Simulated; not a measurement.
# Na2As4In2Cs4, PBE: a self-consistent calculation at fixed positions

Program: an electronic-structure code (development build), plane waves with its own PAW datasets. The cell is a known structure type with other elements put in, then strained and with its atoms displaced. It was generated, and needn't be a real material.

## Input

Lengths are in Å, energies in eV and positions fractional. Keys for the starting density, mixing and convergence are left out.

```yaml
crystal:
  lattice:
    - [0.014448, -0.092033, 6.978866]
    - [7.043316, 0.011125, 0.014423]
    - [3.526994, 8.034741, -3.585938]
  atoms:
    - { symbol: Na, position: [0.268496, 0.038357, 0.007842] }
    - { symbol: Na, position: [0.742369, 0.01279, 0.983974] }
    - { symbol: As, position: [0.563916, 0.60606, 0.202934] }
    - { symbol: As, position: [0.407652, 0.417413, 0.784614] }
    - { symbol: As, position: [0.894657, 0.852055, 0.780247] }
    - { symbol: As, position: [0.125194, 0.201074, 0.188866] }
    - { symbol: In, position: [0.699006, 0.506901, 0.98907] }
    - { symbol: In, position: [0.255804, 0.507566, 0.975948] }
    - { symbol: Cs, position: [0.854412, 0.37034, 0.669042] }
    - { symbol: Cs, position: [0.182354, 0.580151, 0.345506] }
    - { symbol: Cs, position: [0.683664, 0.052419, 0.352919] }
    - { symbol: Cs, position: [0.313456, 0.914291, 0.641363] }
kpoints:
  mp_grid: { grid: [3, 3, 3], shift: [0.5, 0.0, 0.0] }
magnetization:
  spin_polarized: false
scf:
  occupations: { method: fermi_dirac }
  lower_state_search: "off"
hamiltonian:
  pseudopotentials: { kind: paw }
  xc: pbe
basis:
  ecutwfc: 420
```

## Result

- Free energy: -56280.4568 eV per cell, -4690.0381 eV per atom (its zero depends on the PAW datasets)
- Energy extrapolated to zero smearing: -56280.4549 eV per cell
- Valence electrons: 140
- k-points at the start of the run: 14
- Spin: not polarised

Electrons near each atom are the smooth valence density's integral over a sphere (radii in Å: Na 1.40, As 1.40, In 1.40, Cs 1.40). The spheres may overlap, only waves up to 11 Å⁻¹ are summed, and the values aren't ionic charges.

| Atom | Electrons |
|---|---|
| Na 1 | 8.32 |
| Na 2 | 8.26 |
| As 3 | 13.98 |
| As 4 | 14.15 |
| As 5 | 13.92 |
| As 6 | 13.95 |
| In 7 | 11.45 |
| In 8 | 11.48 |
| Cs 9 | 6.71 |
| Cs 10 | 6.70 |
| Cs 11 | 6.71 |
| Cs 12 | 6.73 |

Long-wave Fourier components of the smooth valence density, as its integral over the cell times exp(-iG·r), in electrons:

| h k l | d, Å | Re | Im |
|---|---|---|---|
| 0 0 1 | 7.981 | 38.6 | 4.26 |
| 1 0 -1 | 6.455 | -0.84 | -5.22 |
| 0 1 1 | 6.452 | -16.7 | -2.58 |
| 0 1 0 | 6.436 | -15.0 | -2.32 |
| 1 0 0 | 6.332 | -7.21 | -4.79 |
| 1 1 0 | 4.967 | 8.72 | 2.55 |
| 1 -1 -1 | 4.946 | 8.64 | 0.52 |
| 1 0 -2 | 4.285 | 2.69 | 2.08 |
| 0 1 2 | 4.252 | -0.97 | -5.26 |
| 1 1 -1 | 4.248 | 29.7 | -8.64 |
| 1 -1 -2 | 4.244 | -23.7 | -2.13 |
| 0 1 -1 | 4.239 | -2.32 | -4.44 |
| 1 1 1 | 4.186 | -27.6 | 4.27 |
| 1 0 1 | 4.178 | -9.68 | 1.56 |

This state isn't known to be the ground state.
